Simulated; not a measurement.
# O2Cu2S, r2SCAN +U: a self-consistent calculation at fixed positions

Program: an electronic-structure code (development build), plane waves with its own PAW datasets. The cell is a known structure type with other elements put in, then strained and with its atoms displaced. It was generated, and needn't be a real material.

## Input

Lengths are in Å, energies in eV and positions fractional. Keys for the starting density, mixing and convergence are left out.

```yaml
crystal:
  lattice:
    - [3.281931, -0.022002, -0.014879]
    - [-1.660019, 2.830465, 0.03038]
    - [-0.026458, 0.047104, 5.80665]
  atoms:
    - { symbol: O, position: [0.329525, 0.708455, 0.614266] }
    - { symbol: O, position: [0.633512, 0.291288, 0.362371] }
    - { symbol: Cu, position: [0.306601, 0.654421, 0.29235], spin: 1.0 }
    - { symbol: Cu, position: [0.717284, 0.373135, 0.737909], spin: 1.0 }
    - { symbol: S, position: [0.031388, 0.999378, 0.014095] }
kpoints:
  mp_grid: { grid: [6, 6, 3], shift: [0.0, 0.0, 0.5] }
magnetization:
  spin_polarized: true
scf:
  occupations: { method: fermi_dirac }
hamiltonian:
  pseudopotentials: { kind: paw }
  xc: r2scan
  hubbard:
    projectors: all-electron-ortho-atomic
    sites: [{ species: Cu, l: d, u_eff: 2.85 }]
    double_counting: amf
basis:
  ecutwfc: 500
```

## Result

- Free energy: -15300.5729 eV per cell, -3060.1146 eV per atom (its zero depends on the PAW datasets)
- Energy extrapolated to zero smearing: -15300.5266 eV per cell
- Valence electrons: 56
- k-points at the start of the run: 56
- Spin: collinear
- Total spin moment of the cell: about 0.0 μB

Electrons near each atom are the smooth valence density's integral over a sphere (radii in Å: O 0.95, Cu 1.40, S 1.32). The spheres may overlap, only waves up to 11 Å⁻¹ are summed, and the values aren't ionic charges. The spin moments are the program's own, from other spheres that don't overlap.

| Atom | Electrons | Spin moment, μB |
|---|---|---|
| O 1 | 5.67 | 0.01 |
| O 2 | 5.67 | -0.03 |
| Cu 3 | 19.50 | -0.06 |
| Cu 4 | 18.93 | 0.11 |
| S 5 | 5.31 | 0.00 |

Long-wave Fourier components of the smooth valence density, as its integral over the cell times exp(-iG·r), in electrons:

| h k l | d, Å | Re | Im |
|---|---|---|---|
| 0 0 1 | 5.806 | -8.93 | -0.41 |
| 0 0 2 | 2.903 | -24.1 | 4.61 |
| 1 -1 0 | 2.853 | -19.2 | -1.32 |
| 1 0 0 | 2.820 | -10.4 | -0.40 |
| 0 1 0 | 2.819 | -17.7 | 1.52 |
| 1 -1 -1 | 2.577 | -9.34 | -1.93 |
| 0 1 1 | 2.552 | 20.7 | -4.64 |
| 1 -1 1 | 2.544 | 25.0 | -2.66 |
| 1 0 1 | 2.537 | -14.3 | 5.00 |
| 1 0 -1 | 2.536 | 26.8 | 0.29 |
| 0 1 -1 | 2.520 | -8.83 | -0.46 |
| 1 -1 -2 | 2.051 | 14.6 | 3.89 |
| 0 1 2 | 2.039 | 14.3 | -1.44 |
| 1 0 2 | 2.023 | 8.88 | -5.12 |

This state isn't known to be the ground state.
